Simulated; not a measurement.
# Pb6Ce2H4Rb2N2, PBE: a self-consistent calculation at fixed positions

Program: an electronic-structure code (development build), plane waves with its own PAW datasets. The cell is a stack of two films. It was generated, and needn't be a real material.

## Input

Lengths are in Å, energies in eV and positions fractional. Keys for the starting density, mixing and convergence are left out.

```yaml
crystal:
  lattice:
    - [4.629552, 0.035415, 0.079353]
    - [-0.038222, -4.862244, 0.034396]
    - [0.305071, -0.122522, 18.106412]
  atoms:
    - { symbol: Pb, position: [0.089951, 0.414583, 0.071983] }
    - { symbol: Pb, position: [0.077076, 0.404844, 0.400283] }
    - { symbol: Pb, position: [0.57552, 0.923758, 0.080419] }
    - { symbol: Pb, position: [0.588918, 0.901566, 0.395191] }
    - { symbol: Pb, position: [0.118317, 0.910509, 0.230097] }
    - { symbol: Pb, position: [0.126851, 0.888051, 0.55266] }
    - { symbol: Ce, position: [0.572391, 0.404107, 0.232933] }
    - { symbol: Ce, position: [0.59485, 0.420756, 0.552849] }
    - { symbol: H, position: [0.865927, 0.639651, 0.771048] }
    - { symbol: H, position: [0.347875, 0.044106, 0.851371] }
    - { symbol: H, position: [0.787886, 0.039063, 0.854774] }
    - { symbol: H, position: [0.31872, 0.662618, 0.77119] }
    - { symbol: Rb, position: [0.102286, 0.539688, 0.905277] }
    - { symbol: Rb, position: [0.589779, 0.182645, 0.712089] }
    - { symbol: "N", position: [0.108591, 0.646537, 0.739829] }
    - { symbol: "N", position: [0.583581, 0.045253, 0.889475] }
kpoints:
  mp_grid: { grid: [4, 4, 1], shift: [0.5, 0.5, 0.5] }
magnetization:
  spin_polarized: false
scf:
  occupations: { method: fermi_dirac }
  lower_state_search: "off"
hamiltonian:
  pseudopotentials: { kind: paw }
  xc: pbe
basis:
  ecutwfc: 420
```

## Result

- Free energy: -91954.9970 eV per cell, -5747.1873 eV per atom (its zero depends on the PAW datasets)
- Energy extrapolated to zero smearing: -91954.6740 eV per cell
- Valence electrons: 140
- k-points at the start of the run: 8
- Spin: not polarised

Electrons near each atom are the smooth valence density's integral over a sphere (radii in Å: Pb 1.40, Ce 1.40, H 0.66, Rb 1.40, N 1.02). The spheres may overlap, only waves up to 11 Å⁻¹ are summed, and the values aren't ionic charges.

| Atom | Electrons |
|---|---|
| Pb 1 | 11.99 |
| Pb 2 | 11.99 |
| Pb 3 | 11.95 |
| Pb 4 | 11.97 |
| Pb 5 | 12.06 |
| Pb 6 | 12.07 |
| Ce 7 | 9.27 |
| Ce 8 | 9.32 |
| H 9 | 0.67 |
| H 10 | 0.63 |
| H 11 | 0.81 |
| H 12 | 0.77 |
| Rb 13 | 7.49 |
| Rb 14 | 7.48 |
| N 15 | 4.80 |
| N 16 | 4.76 |

Long-wave Fourier components of the smooth valence density, as its integral over the cell times exp(-iG·r), in electrons:

| h k l | d, Å | Re | Im |
|---|---|---|---|
| 0 0 1 | 18.097 | -8.49 | -20.9 |
| 0 0 2 | 9.049 | 7.41 | -5.98 |
| 0 0 3 | 6.032 | -7.93 | -7.69 |
| 0 1 0 | 4.861 | 2.57 | 2.93 |
| 0 1 1 | 4.712 | -0.47 | -5.35 |
| 0 1 -1 | 4.678 | -3.40 | 1.30 |
| 1 0 0 | 4.627 | 1.09 | -8.20 |
| 0 0 4 | 4.524 | -4.61 | -7.16 |
| 1 0 1 | 4.520 | -1.46 | -1.65 |
| 1 0 -1 | 4.447 | 2.19 | 0.60 |
| 0 1 2 | 4.308 | -3.26 | -2.53 |
| 0 1 -2 | 4.257 | -2.94 | 4.21 |
| 1 0 2 | 4.178 | 0.85 | 1.31 |
| 1 0 -2 | 4.064 | 4.75 | -2.44 |

This state isn't known to be the ground state.
